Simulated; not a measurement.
# LaFeGe3, PBE: a self-consistent calculation at fixed positions

Program: an electronic-structure code (development build), plane waves with its own PAW datasets. The cell is strained, with displaced atoms. It was generated, and needn't be a real material.

## Input

Lengths are in Å, energies in eV and positions fractional. Keys for the starting density, mixing and convergence are left out.

```yaml
crystal:
  lattice:
    - [-0.000236, 4.364282, 0.006282]
    - [4.365154, -0.000236, 0.000601]
    - [2.181772, 2.174848, -4.953664]
  atoms:
    - { symbol: La, position: [0.962858, 0.946825, 0.006936] }
    - { symbol: Fe, position: [0.65023, 0.643105, 0.711312] }
    - { symbol: Ge, position: [0.432643, 0.443275, 0.145583] }
    - { symbol: Ge, position: [0.743203, 0.249512, 0.476928] }
    - { symbol: Ge, position: [0.26876, 0.774911, 0.484059] }
kpoints:
  mp_grid: { grid: [5, 5, 4], shift: [0.5, 0.5, 0.0] }
magnetization:
  spin_polarized: false
scf:
  occupations: { method: methfessel_paxton, width: 0.1137 }
  lower_state_search: "off"
hamiltonian:
  pseudopotentials: { kind: paw }
  xc: pbe
basis:
  ecutwfc: 420
```

## Result

- Free energy: -23617.5460 eV per cell, -4723.5092 eV per atom (its zero depends on the PAW datasets)
- Energy extrapolated to zero smearing: -23617.5461 eV per cell
- Valence electrons: 69
- k-points at the start of the run: 51
- Spin: not polarised

Electrons near each atom are the smooth valence density's integral over a sphere (radii in Å: La 1.40, Fe 1.40, Ge 1.40). The spheres may overlap, only waves up to 11 Å⁻¹ are summed, and the values aren't ionic charges.

| Atom | Electrons |
|---|---|
| La 1 | 8.28 |
| Fe 2 | 16.11 |
| Ge 3 | 13.24 |
| Ge 4 | 13.01 |
| Ge 5 | 13.00 |

Long-wave Fourier components of the smooth valence density, as its integral over the cell times exp(-iG·r), in electrons:

| h k l | d, Å | Re | Im |
|---|---|---|---|
| 0 0 1 | 4.957 | -12.5 | 0.95 |
| 1 0 0 | 3.999 | -13.9 | 7.62 |
| 0 1 0 | 3.995 | -11.3 | 8.33 |
| 0 1 1 | 3.995 | -14.0 | -2.95 |
| 1 0 1 | 3.990 | -10.2 | -3.52 |
| 1 -1 0 | 3.087 | 5.96 | -1.05 |
| 1 1 1 | 3.086 | 5.64 | 0.26 |
| 1 0 -1 | 2.638 | 11.7 | -4.05 |
| 0 1 -1 | 2.635 | 8.82 | -2.81 |
| 0 1 2 | 2.635 | 14.0 | 5.75 |
| 1 0 2 | 2.631 | 8.85 | 4.12 |
| 1 1 0 | 2.623 | 23.5 | -4.25 |
| 1 -1 -1 | 2.622 | 22.8 | -4.35 |
| 1 -1 1 | 2.618 | 24.4 | 6.04 |

This state isn't known to be the ground state.
